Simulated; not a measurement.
# Li2GeInC6, PBE: a self-consistent calculation at fixed positions

Program: an electronic-structure code (development build), plane waves with its own PAW datasets. The cell is a known structure type with other elements put in, then strained and with its atoms displaced. It was generated, and needn't be a real material.

## Input

Lengths are in Å, energies in eV and positions fractional. Keys for the starting density, mixing and convergence are left out.

```yaml
crystal:
  lattice:
    - [2.387507, 4.194111, 0.006459]
    - [-2.541268, 4.282885, -0.01417]
    - [0.070984, -2.829923, 4.695759]
  atoms:
    - { symbol: Li, position: [0.276118, 0.342598, 0.902342] }
    - { symbol: Li, position: [0.033306, 0.066111, 0.103254] }
    - { symbol: Ge, position: [0.494655, 0.525959, 0.543445] }
    - { symbol: In, position: [0.806338, 0.837108, 0.462164] }
    - { symbol: C, position: [0.885285, 0.609788, 0.715138] }
    - { symbol: C, position: [0.275651, 0.87672, 0.731855] }
    - { symbol: C, position: [0.617694, 0.250537, 0.734081] }
    - { symbol: C, position: [0.065915, 0.493712, 0.310094] }
    - { symbol: C, position: [0.730626, 0.112355, 0.27984] }
    - { symbol: C, position: [0.470883, 0.720771, 0.26975] }
kpoints:
  mp_grid: { grid: [5, 4, 4], shift: [0.5, 0.5, 0.0] }
magnetization:
  spin_polarized: false
scf:
  occupations: { method: fermi_dirac }
  lower_state_search: "off"
hamiltonian:
  pseudopotentials: { kind: paw }
  xc: pbe
basis:
  ecutwfc: 420
```

## Result

- Free energy: -11771.8116 eV per cell, -1177.1812 eV per atom (its zero depends on the PAW datasets)
- Energy extrapolated to zero smearing: -11771.7233 eV per cell
- Valence electrons: 57
- k-points at the start of the run: 40
- Spin: not polarised

Electrons near each atom are the smooth valence density's integral over a sphere (radii in Å: Li 1.40, Ge 1.40, In 1.40, C 1.06). The spheres may overlap, only waves up to 11 Å⁻¹ are summed, and the values aren't ionic charges.

| Atom | Electrons |
|---|---|
| Li 1 | 3.68 |
| Li 2 | 3.61 |
| Ge 3 | 15.25 |
| In 4 | 14.03 |
| C 5 | 3.70 |
| C 6 | 3.83 |
| C 7 | 3.75 |
| C 8 | 4.09 |
| C 9 | 3.66 |
| C 10 | 3.83 |

Long-wave Fourier components of the smooth valence density, as its integral over the cell times exp(-iG·r), in electrons:

| h k l | d, Å | Re | Im |
|---|---|---|---|
| 0 0 1 | 4.693 | -20.6 | 0.93 |
| 0 1 0 | 4.127 | -6.78 | 8.83 |
| 1 1 -1 | 4.059 | -5.48 | -8.88 |
| 1 0 0 | 4.026 | -7.00 | 7.76 |
| 0 1 -1 | 3.700 | 5.51 | -6.48 |
| 1 1 0 | 3.627 | 5.94 | 5.99 |
| 1 0 -1 | 3.593 | 4.72 | -4.95 |
| 0 1 1 | 2.720 | 7.76 | -13.3 |
| 1 1 -2 | 2.709 | 8.94 | 13.5 |
| 1 0 1 | 2.704 | 9.64 | -12.0 |
| 1 2 -1 | 2.489 | 12.6 | -1.37 |
| 1 -1 0 | 2.463 | 11.8 | 3.58 |
| 2 1 -1 | 2.413 | 13.6 | 2.25 |
| 0 1 -2 | 2.369 | -3.32 | 1.14 |

This state isn't known to be the ground state.
